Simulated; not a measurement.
# Mg4Pt2Si2, r2SCAN: a self-consistent calculation at fixed positions

Program: an electronic-structure code (development build), plane waves with its own PAW datasets. The cell is strained, with displaced atoms. It was generated, and needn't be a real material.

## Input

Lengths are in Å, energies in eV and positions fractional. Keys for the starting density, mixing and convergence are left out.

```yaml
crystal:
  lattice:
    - [2.166246, 3.842571, 0.117178]
    - [-2.05353, 3.777495, 0.135114]
    - [-0.036016, 0.292486, 8.728234]
  atoms:
    - { symbol: Mg, position: [0.356182, 0.290459, 0.561903] }
    - { symbol: Mg, position: [0.621317, 0.652903, 0.084711] }
    - { symbol: Mg, position: [0.346679, 0.349438, 0.909405] }
    - { symbol: Mg, position: [0.675728, 0.64045, 0.440379] }
    - { symbol: Pt, position: [0.355476, 0.30284, 0.240457] }
    - { symbol: Pt, position: [0.642032, 0.641157, 0.745182] }
    - { symbol: Si, position: [0.985349, 0.010521, 0.272809] }
    - { symbol: Si, position: [0.97463, 0.048737, 0.7539] }
kpoints:
  mp_grid: { grid: [5, 5, 2], shift: [0.0, 0.5, 0.0] }
magnetization:
  spin_polarized: false
scf:
  occupations: { method: fermi_dirac }
  lower_state_search: "off"
hamiltonian:
  pseudopotentials: { kind: paw }
  xc: r2scan
basis:
  ecutwfc: 500
```

## Result

- Free energy: -34061.2675 eV per cell, -4257.6584 eV per atom (its zero depends on the PAW datasets)
- Energy extrapolated to zero smearing: -34061.2354 eV per cell
- Valence electrons: 84
- k-points at the start of the run: 26
- Spin: not polarised

Electrons near each atom are the smooth valence density's integral over a sphere (radii in Å: Mg 1.40, Pt 1.40, Si 1.40). The spheres may overlap, only waves up to 11 Å⁻¹ are summed, and the values aren't ionic charges.

| Atom | Electrons |
|---|---|
| Mg 1 | 9.05 |
| Mg 2 | 9.04 |
| Mg 3 | 9.09 |
| Mg 4 | 9.10 |
| Pt 5 | 17.19 |
| Pt 6 | 17.34 |
| Si 7 | 3.42 |
| Si 8 | 3.71 |

Long-wave Fourier components of the smooth valence density, as the integral over the cell of the density times exp(-iG·r), in electrons:

| h k l | d, Å | Re | Im |
|---|---|---|---|
| 0 0 1 | 8.713 | -1.33 | 0.48 |
| 0 0 2 | 4.357 | -13.2 | -1.76 |
| 1 1 0 | 3.802 | -17.9 | -3.32 |
| 1 0 0 | 3.738 | -31.0 | 0.16 |
| 0 1 0 | 3.642 | -24.7 | -4.25 |
| 1 1 1 | 3.574 | 14.0 | 4.31 |
| 1 0 1 | 3.465 | -9.97 | -2.65 |
| 0 1 1 | 3.409 | -10.7 | -2.48 |
| 1 0 -1 | 3.405 | 7.22 | -2.17 |
| 1 1 -1 | 3.403 | -6.49 | -1.30 |
| 0 1 -1 | 3.313 | 7.54 | 3.39 |
| 1 1 2 | 2.964 | -3.96 | 1.42 |
| 0 0 3 | 2.905 | -7.57 | -0.20 |
| 1 0 2 | 2.871 | 2.50 | 3.59 |

This state isn't known to be the ground state.
